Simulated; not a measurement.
# I6CsPt, r2SCAN: a self-consistent calculation at fixed positions

Program: an electronic-structure code (development build), plane waves with its own PAW datasets. The cell is a crystal's, with a point defect. It was generated, and needn't be a real material.

## Input

Lengths are in Å, energies in eV and positions fractional. Keys for the starting density, mixing and convergence are left out.

```yaml
crystal:
  lattice:
    - [-0.050122, 5.86328, 5.593386]
    - [5.745584, -0.06268, 5.605944]
    - [5.817747, 5.948002, -0.134843]
  atoms:
    - { symbol: I, position: [0.803826, 0.21616, 0.228745] }
    - { symbol: I, position: [0.206307, 0.762199, 0.252492] }
    - { symbol: I, position: [0.234189, 0.73743, 0.803526] }
    - { symbol: I, position: [0.785505, 0.216348, 0.740356] }
    - { symbol: I, position: [0.245603, 0.235945, 0.779911] }
    - { symbol: I, position: [0.780637, 0.770662, 0.208458] }
    - { symbol: Cs, position: [0.731143, 0.7196, 0.797493] }
    - { symbol: Pt, position: [0.979555, 0.015852, 0.98008] }
kpoints:
  mp_grid: { grid: [3, 3, 3], shift: [0.5, 0.0, 0.5] }
magnetization:
  spin_polarized: false
scf:
  occupations: { method: fermi_dirac }
  lower_state_search: "off"
hamiltonian:
  pseudopotentials: { kind: paw }
  xc: r2scan
basis:
  ecutwfc: 500
```

## Result

- Free energy: -63394.3440 eV per cell, -7924.2930 eV per atom (its zero depends on the PAW datasets)
- Energy extrapolated to zero smearing: -63394.2270 eV per cell
- Valence electrons: 129
- k-points at the start of the run: 14
- Spin: not polarised

Electrons near each atom are the smooth valence density's integral over a sphere (radii in Å: I 1.40, Cs 1.40, Pt 1.40). The spheres may overlap, only waves up to 11 Å⁻¹ are summed, and the values aren't ionic charges.

| Atom | Electrons |
|---|---|
| I 1 | 15.05 |
| I 2 | 14.99 |
| I 3 | 15.05 |
| I 4 | 15.09 |
| I 5 | 15.04 |
| I 6 | 15.11 |
| Cs 7 | 6.68 |
| Pt 8 | 17.00 |

Long-wave Fourier components of the smooth valence density, as its integral over the cell times exp(-iG·r), in electrons:

| h k l | d, Å | Re | Im |
|---|---|---|---|
| 0 0 1 | 6.811 | 30.6 | 8.10 |
| 0 1 0 | 6.697 | 24.3 | 5.60 |
| 1 0 0 | 6.681 | 32.3 | 7.87 |
| 1 1 1 | 6.600 | 20.2 | -4.28 |
| 1 0 1 | 5.936 | 37.4 | -3.96 |
| 0 1 1 | 5.806 | 38.5 | 2.86 |
| 1 1 0 | 5.665 | 38.1 | 4.84 |
| 1 1 2 | 4.157 | -6.62 | 2.37 |
| 0 1 -1 | 4.151 | -7.51 | 5.54 |
| 1 -1 0 | 4.144 | -3.69 | 8.50 |
| 1 0 -1 | 4.098 | -4.37 | 5.31 |
| 2 1 1 | 4.047 | -6.45 | -0.02 |
| 1 2 1 | 4.012 | -7.10 | 6.56 |
| 1 0 2 | 3.593 | 18.9 | -1.25 |

This state isn't known to be the ground state.
